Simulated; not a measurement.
# W2Se4, r2SCAN50: a self-consistent calculation at fixed positions

Program: an electronic-structure code (development build), plane waves with its own PAW datasets. The cell is a known structure type with other elements put in, at an estimated volume. It was generated, and needn't be a real material.

## Input

Lengths are in Å, energies in eV and positions fractional. Keys for the starting density, mixing and convergence are left out.

```yaml
crystal:
  lattice:
    - [0.0, 4.907702, 0.0]
    - [4.907702, 0.0, 0.0]
    - [2.453851, 2.453851, -6.173578]
  atoms:
    - { symbol: W, position: [0.0, 0.0, 0.0], spin: 1.0 }
    - { symbol: W, position: [0.75, 0.25, 0.5], spin: -1.0 }
    - { symbol: Se, position: [0.1775, 0.1775, 0.645] }
    - { symbol: Se, position: [0.9275, 0.4275, 0.145] }
    - { symbol: Se, position: [0.5725, 0.0725, 0.855] }
    - { symbol: Se, position: [0.8225, 0.8225, 0.355] }
kpoints:
  mp_grid: { grid: [4, 4, 3], shift: [0, 0, 0] }
magnetization:
  spin_polarized: true
scf:
  occupations: { method: fermi_dirac }
hamiltonian:
  pseudopotentials: { kind: paw }
  xc: r2scan50
basis:
  ecutwfc: 500
```

## Result

- Free energy: -42680.3318 eV per cell, -7113.3886 eV per atom (its zero depends on the PAW datasets)
- Energy extrapolated to zero smearing: -42680.3318 eV per cell
- Valence electrons: 92
- k-points at the start of the run: 17
- Spin: collinear, with every site's spin moment under 0.01 μB

Electrons near each atom are the smooth valence density's integral over a sphere (radii in Å: W 1.40, Se 1.40). The spheres may overlap, only waves up to 11 Å⁻¹ are summed, and the values aren't ionic charges.

| Atom | Electrons |
|---|---|
| W 1 | 12.87 |
| W 2 | 12.87 |
| Se 3 | 15.53 |
| Se 4 | 15.53 |
| Se 5 | 15.53 |
| Se 6 | 15.53 |

Long-wave Fourier components of the smooth valence density, as its integral over the cell times exp(-iG·r), in electrons:

| h k l | d, Å | Re | Im |
|---|---|---|---|
| 0 1 0 | 4.561 | 22.0 | -22.0 |
| 0 1 1 | 4.561 | 22.0 | 22.0 |
| 1 0 0 | 4.561 | 22.0 | 22.0 |
| 1 0 1 | 4.561 | 22.0 | -22.0 |
| 0 1 2 | 3.154 | -14.3 | 14.3 |
| 0 1 -1 | 3.154 | -14.3 | -14.3 |
| 1 0 2 | 3.154 | -14.3 | -14.3 |
| 1 0 -1 | 3.154 | -14.3 | 14.3 |
| 0 0 2 | 3.087 | 3.79 | 0.00 |
| 1 1 0 | 3.025 | -12.1 | 0.00 |
| 1 1 2 | 3.025 | -12.1 | 0.00 |
| 1 -1 1 | 3.025 | -12.0 | 0.00 |
| 1 -1 -1 | 3.025 | -12.0 | 0.00 |
| 0 2 1 | 2.454 | 48.8 | 0.00 |

This state isn't known to be the ground state.
